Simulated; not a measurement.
# Zn15S16, PBE: a self-consistent calculation at fixed positions

Program: an electronic-structure code (development build), plane waves with its own PAW datasets. The cell is a crystal's, with a point defect. It was generated, and needn't be a real material.

## Input

Lengths are in Å, energies in eV and positions fractional. Keys for the starting density, mixing and convergence are left out.

```yaml
crystal:
  lattice:
    - [-5.48528393, 5.48528393, 5.48528393]
    - [5.48528393, -5.48528393, 5.48528393]
    - [5.48528393, 5.48528393, -5.48528393]
  atoms:
    - { symbol: Zn, position: [0.0, 0.25, 0.75] }
    - { symbol: Zn, position: [0.0, 0.5, 0.5] }
    - { symbol: Zn, position: [0.0, 0.75, 0.25] }
    - { symbol: Zn, position: [0.25, 0.0, 0.75] }
    - { symbol: Zn, position: [0.25, 0.25, 0.5] }
    - { symbol: Zn, position: [0.25, 0.5, 0.25] }
    - { symbol: Zn, position: [0.25, 0.75, 0.0] }
    - { symbol: Zn, position: [0.5, 0.0, 0.5] }
    - { symbol: Zn, position: [0.5, 0.25, 0.25] }
    - { symbol: Zn, position: [0.5, 0.5, 0.0] }
    - { symbol: Zn, position: [0.5, 0.75, 0.75] }
    - { symbol: Zn, position: [0.75, 0.0, 0.25] }
    - { symbol: Zn, position: [0.75, 0.25, 0.0] }
    - { symbol: Zn, position: [0.75, 0.5, 0.75] }
    - { symbol: Zn, position: [0.75, 0.75, 0.5] }
    - { symbol: S, position: [0.26415436, 0.26415436, 0.26415436] }
    - { symbol: S, position: [0.25, 0.5, 0.0] }
    - { symbol: S, position: [0.25, 0.75, 0.75] }
    - { symbol: S, position: [0.25, 0.0, 0.5] }
    - { symbol: S, position: [0.5, 0.25, 0.0] }
    - { symbol: S, position: [0.5, 0.5, 0.75] }
    - { symbol: S, position: [0.5, 0.75, 0.5] }
    - { symbol: S, position: [0.5, 0.0, 0.25] }
    - { symbol: S, position: [0.75, 0.25, 0.75] }
    - { symbol: S, position: [0.75, 0.5, 0.5] }
    - { symbol: S, position: [0.75, 0.75, 0.25] }
    - { symbol: S, position: [0.73584564, 0.0, 0.0] }
    - { symbol: S, position: [0.0, 0.25, 0.5] }
    - { symbol: S, position: [0.0, 0.5, 0.25] }
    - { symbol: S, position: [0.0, 0.73584564, 0.0] }
    - { symbol: S, position: [0.0, 0.0, 0.73584564] }
kpoints:
  mp_grid: { grid: [3, 3, 3], shift: [0.0, 0.0, 0.0] }
magnetization:
  spin_polarized: true
  initial_magnetization: 1.0
scf:
  occupations: { method: fermi_dirac, width: 0.0187 }
hamiltonian:
  pseudopotentials: { kind: paw }
  xc: pbe
basis:
  ecutwfc: 420
total_charge: -1
```

## Result

- Free energy: -64235.5944 eV per cell, -2072.1159 eV per atom (its zero depends on the PAW datasets)
- Energy extrapolated to zero smearing: -64235.5907 eV per cell
- Valence electrons: 277
- k-points at the start of the run: 4
- Spin: collinear, with every site's spin moment under 0.01 μB

Electrons near each atom are the smooth valence density's integral over a sphere (radii in Å: Zn 1.40, S 1.32). The spheres may overlap, only waves up to 11 Å⁻¹ are summed, and the values aren't ionic charges.

| Atom | Electrons |
|---|---|
| Zn 1 | 11.41 |
| Zn 2 | 11.38 |
| Zn 3 | 11.41 |
| Zn 4 | 11.41 |
| Zn 5 | 11.41 |
| Zn 6 | 11.41 |
| Zn 7 | 11.41 |
| Zn 8 | 11.38 |
| Zn 9 | 11.41 |
| Zn 10 | 11.38 |
| Zn 11 | 11.41 |
| Zn 12 | 11.41 |
| Zn 13 | 11.41 |
| Zn 14 | 11.41 |
| Zn 15 | 11.41 |
| S 16 | 5.35 |
| S 17 | 5.42 |
| S 18 | 5.42 |
| S 19 | 5.42 |
| S 20 | 5.42 |
| S 21 | 5.42 |
| S 22 | 5.42 |
| S 23 | 5.42 |
| S 24 | 5.42 |
| S 25 | 5.42 |
| S 26 | 5.42 |
| S 27 | 5.35 |
| S 28 | 5.42 |
| S 29 | 5.42 |
| S 30 | 5.35 |
| S 31 | 5.35 |

Long-wave Fourier components of the smooth valence density, as its integral over the cell times exp(-iG·r), in electrons:

| h k l | d, Å | Re | Im |
|---|---|---|---|
| 1 0 0 | 7.757 | -12.0 | 0.00 |
| 0 0 1 | 7.757 | -12.0 | 0.00 |
| 0 1 0 | 7.757 | -12.0 | 0.00 |
| 0 1 -1 | 7.757 | -12.0 | 0.00 |
| 1 0 -1 | 7.757 | -12.0 | 0.00 |
| 1 -1 0 | 7.757 | -12.0 | 0.00 |
| 1 1 -1 | 5.485 | -12.2 | 0.00 |
| 1 -1 1 | 5.485 | -12.2 | 0.00 |
| 1 -1 -1 | 5.485 | -12.2 | 0.00 |
| 1 1 0 | 4.479 | -10.5 | 0.84 |
| 0 1 1 | 4.479 | -10.5 | 0.84 |
| 0 1 -2 | 4.479 | -10.5 | 0.84 |
| 0 2 -1 | 4.479 | -10.5 | -0.84 |
| 1 0 1 | 4.479 | -10.5 | 0.84 |

This state isn't known to be the ground state.
